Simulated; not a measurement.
# Rh3SmB, a composed functional: a self-consistent calculation at fixed positions

Program: an electronic-structure code (development build), plane waves with its own PAW datasets. The cell is strained, with displaced atoms. It was generated, and needn't be a real material.

## Input

Lengths are in Å, energies in eV and positions fractional. Keys for the starting density, mixing and convergence are left out.

```yaml
crystal:
  lattice:
    - [4.194787, 0.000399, -0.002153]
    - [0.000399, 4.195236, 0.000478]
    - [-0.002153, 0.000478, 4.191991]
  atoms:
    - { symbol: Rh, position: [0.00514, 0.502194, 0.507696] }
    - { symbol: Rh, position: [0.509572, 0.003421, 0.495981] }
    - { symbol: Rh, position: [0.500633, 0.511851, 0.000719] }
    - { symbol: Sm, position: [0.031306, 0.995975, 0.999056] }
    - { symbol: B, position: [0.507896, 0.494374, 0.493181] }
kpoints:
  mp_grid: { grid: [4, 4, 4], shift: [0.5, 0.5, 0.5] }
magnetization:
  spin_polarized: false
scf:
  occupations: { method: fermi_dirac, width: 0.0266 }
  lower_state_search: standard
hamiltonian:
  pseudopotentials: { kind: paw }
  xc: { exchange: r2scan, correlation: pbesol }
basis:
  ecutwfc: 500
```

## Result

- Free energy: -27694.1047 eV per cell, -5538.8209 eV per atom (its zero depends on the PAW datasets)
- Valence electrons: 70
- Spin: not polarised

Electrons near each atom are the smooth valence density's integral over a sphere (radii in Å: Rh 1.40, Sm 1.40, B 1.15). The spheres may overlap, only waves up to 11 Å⁻¹ are summed, and the values aren't ionic charges.

| Atom | Electrons |
|---|---|
| Rh 1 | 16.51 |
| Rh 2 | 16.52 |
| Rh 3 | 16.52 |
| Sm 4 | 13.84 |
| B 5 | 3.42 |

Long-wave Fourier components of the smooth valence density, as its integral over the cell times exp(-iG·r), in electrons:

| h k l | d, Å | Re | Im |
|---|---|---|---|
| 0 1 0 | 4.195 | -3.98 | 1.10 |
| 1 0 0 | 4.195 | -4.21 | -1.69 |
| 0 0 1 | 4.192 | -3.99 | 0.23 |
| 1 0 -1 | 2.967 | -1.00 | -2.95 |
| 1 1 0 | 2.967 | -0.89 | -0.95 |
| 1 -1 0 | 2.966 | -1.02 | -0.66 |
| 0 1 1 | 2.966 | -0.78 | 0.53 |
| 0 1 -1 | 2.965 | -0.75 | 1.77 |
| 1 0 1 | 2.964 | -0.91 | -1.05 |
| 1 -1 -1 | 2.422 | 31.6 | -1.03 |
| 1 1 -1 | 2.422 | 31.7 | -2.68 |
| 1 1 1 | 2.421 | 31.6 | -3.17 |
| 1 -1 1 | 2.420 | 31.6 | -1.52 |
| 0 2 0 | 2.098 | 27.5 | -1.24 |

This state isn't known to be the ground state.
